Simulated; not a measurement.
# Ag2S2Cu2, LDA with spin-orbit coupling: a self-consistent calculation at fixed positions

Program: an electronic-structure code (development build), plane waves with its own PAW datasets. The cell is a crystal's, with a point defect. It was generated, and needn't be a real material.

## Input

Lengths are in Å, energies in eV and positions fractional. Keys for the starting density, mixing and convergence are left out.

```yaml
crystal:
  lattice:
    - [2.023412, 3.363537, 0.021538]
    - [2.004137, -3.351787, -0.042077]
    - [0.040419, -0.076319, -8.053649]
  atoms:
    - { symbol: Ag, position: [0.880827, 0.245198, 0.760445] }
    - { symbol: S, position: [0.246768, 0.794129, 0.248076] }
    - { symbol: S, position: [0.977094, 0.034798, 0.986099] }
    - { symbol: Ag, position: [0.983928, 0.0044, 0.534782] }
    - { symbol: Cu, position: [0.553207, 0.564246, 0.775332], spin: 1, spin_axis: [0.00502, -0.00948, -0.99994] }
    - { symbol: Cu, position: [0.510999, 0.425111, 0.234542], spin: 1, spin_axis: [0.00502, -0.00948, -0.99994] }
kpoints:
  mp_grid: { grid: [5, 5, 3], shift: [0.5, 0.0, 0.0] }
magnetization:
  noncollinear: true
  spin_orbit: true
scf:
  occupations: { method: fermi_dirac }
hamiltonian:
  pseudopotentials: { kind: paw_fr }
  xc: lda
basis:
  ecutwfc: 420
```

## Result

- Free energy: -29767.1553 eV per cell, -4961.1925 eV per atom (its zero depends on the PAW datasets)
- Energy extrapolated to zero smearing: -29767.1118 eV per cell
- Valence electrons: 88
- k-points at the start of the run: 75
- Spin: spinor wavefunctions, with every site's spin moment under 0.01 μB

Electrons near each atom are the smooth valence density's integral over a sphere (radii in Å: Ag 1.40, S 1.32, Cu 1.40). The spheres may overlap, only waves up to 11 Å⁻¹ are summed, and the values aren't ionic charges.

| Atom | Electrons |
|---|---|
| Ag 1 | 18.99 |
| S 2 | 5.36 |
| S 3 | 5.41 |
| Ag 4 | 18.23 |
| Cu 5 | 18.98 |
| Cu 6 | 18.70 |

Long-wave Fourier components of the smooth valence density, as the integral over the cell of the density times exp(-iG·r), in electrons:

| h k l | d, Å | Re | Im |
|---|---|---|---|
| 0 0 1 | 8.052 | -6.17 | 16.6 |
| 0 0 2 | 4.026 | -32.5 | -1.88 |
| 1 0 0 | 3.463 | -2.89 | 14.1 |
| 0 1 0 | 3.445 | -9.69 | -12.7 |
| 1 -1 0 | 3.357 | 32.7 | 5.37 |
| 0 1 1 | 3.188 | -10.1 | 1.61 |
| 1 0 -1 | 3.182 | 2.86 | -13.0 |
| 1 0 1 | 3.180 | -28.8 | 14.0 |
| 0 1 -1 | 3.146 | -16.7 | -3.21 |
| 1 -1 -1 | 3.120 | 12.4 | 0.20 |
| 1 -1 1 | 3.078 | -26.3 | -1.44 |
| 0 0 3 | 2.684 | -19.6 | -0.58 |
| 0 1 2 | 2.642 | 33.8 | 3.55 |
| 1 0 -2 | 2.627 | 31.2 | -4.73 |

This state isn't known to be the ground state.
